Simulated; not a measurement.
# Se6Ti2Co2, r2SCAN with spin-orbit coupling: a self-consistent calculation at fixed positions

Program: an electronic-structure code (development build), plane waves with its own PAW datasets. The cell is a known structure type with other elements put in, then strained and with its atoms displaced. It was generated, and needn't be a real material.

## Input

Lengths are in Å, energies in eV and positions fractional. Keys for the starting density, mixing and convergence are left out.

```yaml
crystal:
  lattice:
    - [3.105067, -5.950778, 0.045868]
    - [-0.023578, 3.812127, -5.58101]
    - [7.037917, -0.126884, -0.055682]
  atoms:
    - { symbol: Se, position: [0.821659, 0.787588, 0.731299] }
    - { symbol: Se, position: [0.508775, 0.080017, 0.743873] }
    - { symbol: Se, position: [0.23774, 0.445065, 0.730919] }
    - { symbol: Se, position: [0.17325, 0.227333, 0.260151] }
    - { symbol: Se, position: [0.54879, 0.968877, 0.24847] }
    - { symbol: Se, position: [0.763567, 0.540809, 0.264699] }
    - { symbol: Ti, position: [0.711766, 0.85061, 0.431831] }
    - { symbol: Ti, position: [0.271961, 0.12586, 0.577841] }
    - { symbol: Co, position: [0.280509, 0.637691, 0.045398] }
    - { symbol: Co, position: [0.711651, 0.345532, 0.934659] }
kpoints:
  mp_grid: { grid: [4, 3, 3], shift: [0.0, 0.0, 0.0] }
magnetization:
  noncollinear: true
  spin_orbit: true
scf:
  occupations: { method: fermi_dirac, width: 0.0687 }
hamiltonian:
  pseudopotentials: { kind: paw_fr }
  xc: r2scan
total_charge: 2
basis:
  ecutwfc: 500
```

## Result

- Free energy: -48136.2961 eV per cell, -4813.6296 eV per atom (its zero depends on the PAW datasets)
- Energy extrapolated to zero smearing: -48136.2688 eV per cell
- Valence electrons: 152
- k-points at the start of the run: 19
- Spin: spinor wavefunctions, with every site's spin moment under 0.01 μB

Electrons near each atom are the smooth valence density's integral over a sphere (radii in Å: Se 1.40, Ti 1.40, Co 1.39). The spheres may overlap, only waves up to 11 Å⁻¹ are summed, and the values aren't ionic charges.

| Atom | Electrons |
|---|---|
| Se 1 | 14.97 |
| Se 2 | 14.88 |
| Se 3 | 14.95 |
| Se 4 | 14.86 |
| Se 5 | 14.90 |
| Se 6 | 14.88 |
| Ti 7 | 10.78 |
| Ti 8 | 10.75 |
| Co 9 | 15.80 |
| Co 10 | 15.87 |

Long-wave Fourier components of the smooth valence density, as its integral over the cell times exp(-iG·r), in electrons:

| h k l | d, Å | Re | Im |
|---|---|---|---|
| 0 0 1 | 5.874 | 4.78 | 2.22 |
| 1 -1 0 | 5.538 | 0.83 | 2.36 |
| 0 1 0 | 5.535 | -1.10 | -5.51 |
| 1 0 1 | 5.502 | 1.06 | -2.65 |
| 1 -1 1 | 4.887 | -23.4 | 1.20 |
| 0 1 1 | 4.852 | -20.8 | -1.21 |
| 1 0 0 | 4.827 | -21.8 | 4.69 |
| 0 1 -1 | 3.519 | -27.2 | -1.64 |
| 1 0 2 | 3.511 | -25.4 | -6.82 |
| 1 -1 -1 | 3.507 | -34.1 | 0.81 |
| 1 -2 0 | 3.379 | 12.5 | -4.80 |
| 2 -1 1 | 3.356 | 10.7 | 2.01 |
| 1 1 1 | 3.343 | 3.73 | 5.52 |
| 1 -1 2 | 3.028 | -6.30 | -1.98 |

A later search on this cell and these settings reached a state 214 meV per atom lower, so the state above isn't the ground state.
